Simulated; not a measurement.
# Ni2In8Dy2, PBE: a self-consistent calculation at fixed positions

Program: an electronic-structure code (development build), plane waves with its own PAW datasets. The cell is a known structure type with other elements put in, at an estimated volume. It was generated, and needn't be a real material.

## Input

Lengths are in Å, energies in eV and positions fractional. Keys for the starting density, mixing and convergence are left out.

```yaml
crystal:
  lattice:
    - [4.480024, 0.0, 0.0]
    - [2.240012, -8.423077, 0.0]
    - [0.0, 0.0, -7.424971]
  atoms:
    - { symbol: Ni, position: [0.776, 0.448, 0.75] }
    - { symbol: Ni, position: [0.224, 0.552, 0.25] }
    - { symbol: In, position: [0.927, 0.146, 0.75] }
    - { symbol: In, position: [0.073, 0.854, 0.25] }
    - { symbol: In, position: [0.5, 0.0, 0.0] }
    - { symbol: In, position: [0.5, 0.0, 0.5] }
    - { symbol: Dy, position: [0.118, 0.764, 0.75] }
    - { symbol: Dy, position: [0.882, 0.236, 0.25] }
    - { symbol: In, position: [0.3154, 0.3692, 0.953] }
    - { symbol: In, position: [0.6846, 0.6308, 0.453] }
    - { symbol: In, position: [0.6846, 0.6308, 0.047] }
    - { symbol: In, position: [0.3154, 0.3692, 0.547] }
kpoints:
  mp_grid: { grid: [4, 2, 3], shift: [0.5, 0.0, 0.0] }
magnetization:
  spin_polarized: false
scf:
  occupations: { method: fermi_dirac, width: 0.0156 }
  lower_state_search: "off"
hamiltonian:
  pseudopotentials: { kind: paw }
  xc: pbe
basis:
  ecutwfc: 420
```

## Result

- Free energy: -77669.0146 eV per cell, -6472.4179 eV per atom (its zero depends on the PAW datasets)
- Energy extrapolated to zero smearing: -77668.9799 eV per cell
- Valence electrons: 180
- k-points at the start of the run: 8
- Spin: not polarised

Electrons near each atom are the smooth valence density's integral over a sphere (radii in Å: Ni 1.38, In 1.40, Dy 1.40). The spheres may overlap, only waves up to 11 Å⁻¹ are summed, and the values aren't ionic charges.

| Atom | Electrons |
|---|---|
| Ni 1 | 17.56 |
| Ni 2 | 17.56 |
| In 3 | 11.51 |
| In 4 | 11.51 |
| In 5 | 11.42 |
| In 6 | 11.42 |
| Dy 7 | 17.82 |
| Dy 8 | 17.82 |
| In 9 | 11.51 |
| In 10 | 11.51 |
| In 11 | 11.51 |
| In 12 | 11.51 |

Long-wave Fourier components of the smooth valence density, as its integral over the cell times exp(-iG·r), in electrons:

| h k l | d, Å | Re | Im |
|---|---|---|---|
| 0 1 0 | 8.423 | -23.7 | 0.00 |
| 0 1 1 | 5.570 | 3.11 | 0.00 |
| 0 1 -1 | 5.570 | -3.11 | 0.00 |
| 1 0 0 | 4.330 | 10.4 | 0.00 |
| 1 1 0 | 4.330 | 10.4 | 0.00 |
| 0 2 0 | 4.212 | 5.90 | 0.00 |
| 1 0 1 | 3.740 | -8.41 | 0.00 |
| 1 0 -1 | 3.740 | 8.41 | 0.00 |
| 1 1 1 | 3.740 | 8.42 | 0.00 |
| 1 1 -1 | 3.740 | -8.42 | 0.00 |
| 0 0 2 | 3.712 | -29.2 | 0.00 |
| 0 2 1 | 3.663 | -16.3 | 0.00 |
| 0 2 -1 | 3.663 | 16.3 | 0.00 |
| 1 2 0 | 3.502 | -12.1 | 0.00 |

This state isn't known to be the ground state.
